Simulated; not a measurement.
# Ir4Sn8, r2SCAN: a self-consistent calculation at fixed positions

Program: an electronic-structure code (development build), plane waves with its own PAW datasets. The cell is a known structure type with other elements put in, then strained and with its atoms displaced. It was generated, and needn't be a real material.

## Input

Lengths are in Å, energies in eV and positions fractional. Keys for the starting density, mixing and convergence are left out.

```yaml
crystal:
  lattice:
    - [0.110682, 5.449659, 4.045457]
    - [0.067534, -5.536545, 4.162431]
    - [6.432596, 0.06807, -3.967004]
  atoms:
    - { symbol: Ir, position: [0.68094, 0.654364, 0.303299] }
    - { symbol: Ir, position: [0.30437, 0.362033, 0.705346] }
    - { symbol: Ir, position: [0.113192, 0.560428, 0.199422] }
    - { symbol: Ir, position: [0.368739, 0.949422, 0.782501] }
    - { symbol: Sn, position: [0.69614, 0.295553, 0.921992] }
    - { symbol: Sn, position: [0.350947, 0.707924, 0.030083] }
    - { symbol: Sn, position: [0.514644, 0.589438, 0.507291] }
    - { symbol: Sn, position: [0.09557, 0.963066, 0.478541] }
    - { symbol: Sn, position: [0.878995, 0.554981, 0.738146] }
    - { symbol: Sn, position: [0.797887, 0.121779, 0.251464] }
    - { symbol: Sn, position: [0.895472, 0.087127, 0.795734] }
    - { symbol: Sn, position: [0.295886, 0.112759, 0.266032] }
kpoints:
  mp_grid: { grid: [3, 3, 3], shift: [0.5, 0.0, 0.0] }
magnetization:
  spin_polarized: false
scf:
  occupations: { method: fermi_dirac }
  lower_state_search: "off"
hamiltonian:
  pseudopotentials: { kind: paw }
  xc: r2scan
basis:
  ecutwfc: 500
```

## Result

- Free energy: -96094.0382 eV per cell, -8007.8365 eV per atom (its zero depends on the PAW datasets)
- Energy extrapolated to zero smearing: -96093.9126 eV per cell
- Valence electrons: 180
- k-points at the start of the run: 14
- Spin: not polarised

Electrons near each atom are the smooth valence density's integral over a sphere (radii in Å: Ir 1.40, Sn 1.40). The spheres may overlap, only waves up to 11 Å⁻¹ are summed, and the values aren't ionic charges.

| Atom | Electrons |
|---|---|
| Ir 1 | 16.10 |
| Ir 2 | 15.90 |
| Ir 3 | 15.85 |
| Ir 4 | 15.94 |
| Sn 5 | 12.67 |
| Sn 6 | 12.41 |
| Sn 7 | 12.64 |
| Sn 8 | 12.64 |
| Sn 9 | 12.19 |
| Sn 10 | 12.09 |
| Sn 11 | 12.26 |
| Sn 12 | 12.20 |

Long-wave Fourier components of the smooth valence density, as its integral over the cell times exp(-iG·r), in electrons:

| h k l | d, Å | Re | Im |
|---|---|---|---|
| 0 0 1 | 6.517 | -1.69 | 2.58 |
| 0 1 0 | 5.989 | -6.03 | 2.05 |
| 1 0 0 | 5.913 | -4.88 | -9.64 |
| 0 1 -1 | 5.847 | -17.3 | -10.8 |
| 1 0 -1 | 5.732 | -5.46 | 6.97 |
| 1 -1 0 | 5.492 | 1.49 | -0.38 |
| 1 -1 1 | 4.217 | -35.7 | 5.43 |
| 1 -1 -1 | 4.182 | -48.7 | 12.9 |
| 1 1 -1 | 4.101 | 3.68 | 7.07 |
| 0 1 1 | 3.686 | 12.9 | -2.93 |
| 1 0 1 | 3.680 | 2.77 | -1.47 |
| 0 1 -2 | 3.587 | -9.94 | -2.84 |
| 1 0 -2 | 3.550 | 8.37 | 1.83 |
| 1 1 0 | 3.540 | 12.9 | -15.3 |

This state isn't known to be the ground state.
